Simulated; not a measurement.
# Eu4Ga4, PBE: a self-consistent calculation at fixed positions

Program: an electronic-structure code (development build), plane waves with its own PAW datasets. The cell matches entry 8103654 of the Crystallography Open Database, at 0.982 times its volume per atom.

## Input

Lengths are in Å, energies in eV and positions fractional. Keys for the starting density, mixing and convergence are left out.

```yaml
crystal:
  lattice:
    - [5.84283634, 0.0, 0.0]
    - [0.59845833, 6.22665642, 0.0]
    - [1.24602113, 2.32898359, 5.94662174]
  atoms:
    - { symbol: Eu, position: [0.236, 0.1484, 0.0772] }
    - { symbol: Eu, position: [0.764, 0.8516, 0.9228] }
    - { symbol: Eu, position: [0.6738, 0.3014, 0.3494] }
    - { symbol: Eu, position: [0.3262, 0.6986, 0.6506] }
    - { symbol: Ga, position: [0.1354, 0.244, 0.5683] }
    - { symbol: Ga, position: [0.8646, 0.756, 0.4317] }
    - { symbol: Ga, position: [0.2098, 0.6086, 0.1951] }
    - { symbol: Ga, position: [0.7902, 0.3914, 0.8049] }
kpoints:
  mp_grid: { grid: [3, 3, 3], shift: [0.5, 0.0, 0.0] }
magnetization:
  spin_polarized: true
scf:
  occupations: { method: fermi_dirac, width: 0.0482 }
hamiltonian:
  pseudopotentials: { kind: paw }
  xc: pbe
basis:
  ecutwfc: 420
```

## Result

- Free energy: -50201.8854 eV per cell, -6275.2357 eV per atom (its zero depends on the PAW datasets)
- Energy extrapolated to zero smearing: -50201.8539 eV per cell
- Valence electrons: 120
- k-points at the start of the run: 14
- Spin: collinear
- Total spin moment of the cell: about 28.0 μB

Electrons near each atom are the smooth valence density's integral over a sphere (radii in Å: Eu 1.40, Ga 1.40). The spheres may overlap, only waves up to 11 Å⁻¹ are summed, and the values aren't ionic charges. The spin moments are the program's own, from other spheres that don't overlap.

| Atom | Electrons | Spin moment, μB |
|---|---|---|
| Eu 1 | 14.80 | 6.79 |
| Eu 2 | 14.80 | 6.79 |
| Eu 3 | 14.80 | 6.77 |
| Eu 4 | 14.80 | 6.77 |
| Ga 5 | 12.01 | -0.01 |
| Ga 6 | 12.01 | -0.01 |
| Ga 7 | 12.03 | -0.03 |
| Ga 8 | 12.03 | -0.03 |

Long-wave Fourier components of the smooth valence density, as its integral over the cell times exp(-iG·r), in electrons:

| h k l | d, Å | Re | Im |
|---|---|---|---|
| 0 0 1 | 5.947 | -4.79 | 0.00 |
| 0 1 0 | 5.798 | -9.34 | 0.00 |
| 1 0 0 | 5.733 | 10.6 | 0.00 |
| 0 1 1 | 5.208 | 4.44 | 0.00 |
| 1 0 1 | 4.526 | -8.86 | 0.00 |
| 1 1 1 | 4.232 | 6.29 | 0.00 |
| 1 1 0 | 4.131 | -0.57 | 0.00 |
| 1 -1 0 | 4.024 | 3.21 | 0.00 |
| 1 0 -1 | 3.818 | 3.89 | 0.00 |
| 1 -1 -1 | 3.563 | 18.5 | 0.00 |
| 0 1 -1 | 3.554 | 15.0 | 0.00 |
| 0 1 2 | 3.154 | 18.6 | 0.00 |
| 1 -1 1 | 3.142 | -5.99 | 0.00 |
| 0 2 1 | 3.087 | 6.72 | 0.00 |

This state isn't known to be the ground state.
